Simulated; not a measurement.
# Co2TiGa, a composed functional: a self-consistent calculation at fixed positions

Program: an electronic-structure code (development build), plane waves with its own PAW datasets. The cell is a known structure type with other elements put in, at an estimated volume. It was generated, and needn't be a real material.

## Input

Lengths are in Å, energies in eV and positions fractional. Keys for the starting density, mixing and convergence are left out.

```yaml
crystal:
  lattice:
    - [0.0, 2.93515899, 2.93515899]
    - [2.93515899, 0.0, 2.93515899]
    - [2.93515899, 2.93515899, 0.0]
  atoms:
    - { symbol: Co, position: [0.25, 0.25, 0.25], spin: 3.0 }
    - { symbol: Co, position: [0.75, 0.75, 0.75], spin: -3.0 }
    - { symbol: Ti, position: [0.5, 0.5, 0.5], spin: 1.0 }
    - { symbol: Ga, position: [0.0, 0.0, 0.0] }
kpoints:
  mp_grid: { grid: [5, 5, 5], shift: [0, 0, 0] }
magnetization:
  spin_polarized: true
scf:
  occupations: { method: fermi_dirac }
hamiltonian:
  pseudopotentials: { kind: paw }
  xc:
    exchange: pbe
    correlation: pbe
    exx: { coeff: 0.437, omega: 0.194 }
basis:
  ecutwfc: 420
```

## Result

- Free energy: -16531.3259 eV per cell, -4132.8315 eV per atom (its zero depends on the PAW datasets)
- Energy extrapolated to zero smearing: -16531.3114 eV per cell
- Valence electrons: 59
- k-points at the start of the run: 10
- Spin: collinear
- Total spin moment of the cell: about 0.3 μB

Electrons near each atom are the smooth valence density's integral over a sphere (radii in Å: Co 1.39, Ti 1.40, Ga 1.40). The spheres may overlap, only waves up to 11 Å⁻¹ are summed, and the values aren't ionic charges. The spin moments are the program's own, from other spheres that don't overlap.

| Atom | Electrons | Spin moment, μB |
|---|---|---|
| Co 1 | 17.02 | 1.90 |
| Co 2 | 17.02 | -1.91 |
| Ti 3 | 11.32 | 0.19 |
| Ga 4 | 12.65 | 0.00 |

Long-wave Fourier components of the smooth valence density, as its integral over the cell times exp(-iG·r), in electrons:

| h k l | d, Å | Re | Im |
|---|---|---|---|
| 0 1 0 | 3.389 | 1.79 | 0.00 |
| 1 0 0 | 3.389 | 1.79 | 0.00 |
| 0 0 1 | 3.389 | 1.79 | 0.00 |
| 1 1 1 | 3.389 | 1.79 | 0.00 |
| 0 1 1 | 2.935 | -8.86 | 0.00 |
| 1 0 1 | 2.935 | -8.86 | 0.00 |
| 1 1 0 | 2.935 | -8.86 | 0.00 |
| 0 1 -1 | 2.075 | 31.9 | 0.00 |
| 1 0 -1 | 2.075 | 31.9 | 0.00 |
| 1 1 2 | 2.075 | 31.9 | 0.00 |
| 1 2 1 | 2.075 | 31.9 | 0.00 |
| 1 -1 0 | 2.075 | 31.9 | 0.00 |
| 2 1 1 | 2.075 | 31.9 | 0.00 |
| 0 2 1 | 1.770 | 2.30 | 0.01 |

This state isn't known to be the ground state.
